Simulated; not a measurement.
# Y2I6, PBE: a self-consistent calculation at fixed positions

Program: an electronic-structure code (development build), plane waves with its own PAW datasets. The cell is a crystal's, with a point defect. It was generated, and needn't be a real material. It carries a charge of +2 e.

## Input

Lengths are in Å, energies in eV and positions fractional. Keys for the starting density, mixing and convergence are left out.

```yaml
crystal:
  lattice:
    - [7.36873, -0.128129, -0.072506]
    - [-3.795328, 6.456966, 0.015106]
    - [-3.788761, 2.17233, 6.927223]
  atoms:
    - { symbol: "Y", position: [0.067595, 0.584071, 0.239974] }
    - { symbol: I, position: [0.424029, 0.238361, 0.251243] }
    - { symbol: I, position: [0.763322, 0.937904, 0.248863] }
    - { symbol: I, position: [0.93819, 0.420234, 0.750572] }
    - { symbol: I, position: [0.589454, 0.761011, 0.759999] }
    - { symbol: I, position: [0.246349, 0.071842, 0.746703] }
    - { symbol: I, position: [0.171099, 0.834337, 0.504683] }
    - { symbol: "Y", position: [0.830716, 0.164429, 0.499342] }
kpoints:
  mp_grid: { grid: [3, 3, 3], shift: [0.5, 0.5, 0.0] }
magnetization:
  spin_polarized: false
scf:
  occupations: { method: fermi_dirac, width: 0.0604 }
  lower_state_search: "off"
hamiltonian:
  pseudopotentials: { kind: paw }
  xc: pbe
total_charge: 2
basis:
  ecutwfc: 420
```

## Result

- Free energy: -52789.1940 eV per cell, -6598.6492 eV per atom (its zero depends on the PAW datasets)
- Energy extrapolated to zero smearing: -52789.1363 eV per cell
- Valence electrons: 122
- k-points at the start of the run: 14
- Spin: not polarised

Electrons near each atom are the smooth valence density's integral over a sphere (radii in Å: Y 1.40, I 1.40). The spheres may overlap, only waves up to 11 Å⁻¹ are summed, and the values aren't ionic charges.

| Atom | Electrons |
|---|---|
| Y 1 | 8.58 |
| I 2 | 15.01 |
| I 3 | 14.99 |
| I 4 | 14.98 |
| I 5 | 14.99 |
| I 6 | 15.04 |
| I 7 | 14.96 |
| Y 8 | 8.87 |

Long-wave Fourier components of the smooth valence density, as the integral over the cell of the density times exp(-iG·r), in electrons:

| h k l | d, Å | Re | Im |
|---|---|---|---|
| 0 0 1 | 6.897 | -23.0 | 6.81 |
| 1 -1 -1 | 6.207 | 14.2 | 11.3 |
| 0 1 0 | 6.118 | 20.6 | 1.32 |
| 1 0 0 | 5.981 | 8.41 | -2.03 |
| 1 -1 0 | 5.457 | -8.19 | -4.73 |
| 1 0 -1 | 5.422 | -17.0 | 0.00 |
| 0 1 1 | 5.419 | -18.0 | -9.41 |
| 1 -1 -2 | 4.070 | -10.8 | -6.04 |
| 0 1 -1 | 4.035 | -4.44 | 1.82 |
| 1 0 1 | 3.955 | -3.88 | 10.5 |
| 1 -2 -1 | 3.744 | -15.2 | -4.65 |
| 2 -1 -1 | 3.682 | -13.0 | 6.40 |
| 1 1 0 | 3.633 | -14.4 | -3.26 |
| 1 0 -2 | 3.489 | 12.7 | -5.09 |

This state isn't known to be the ground state.
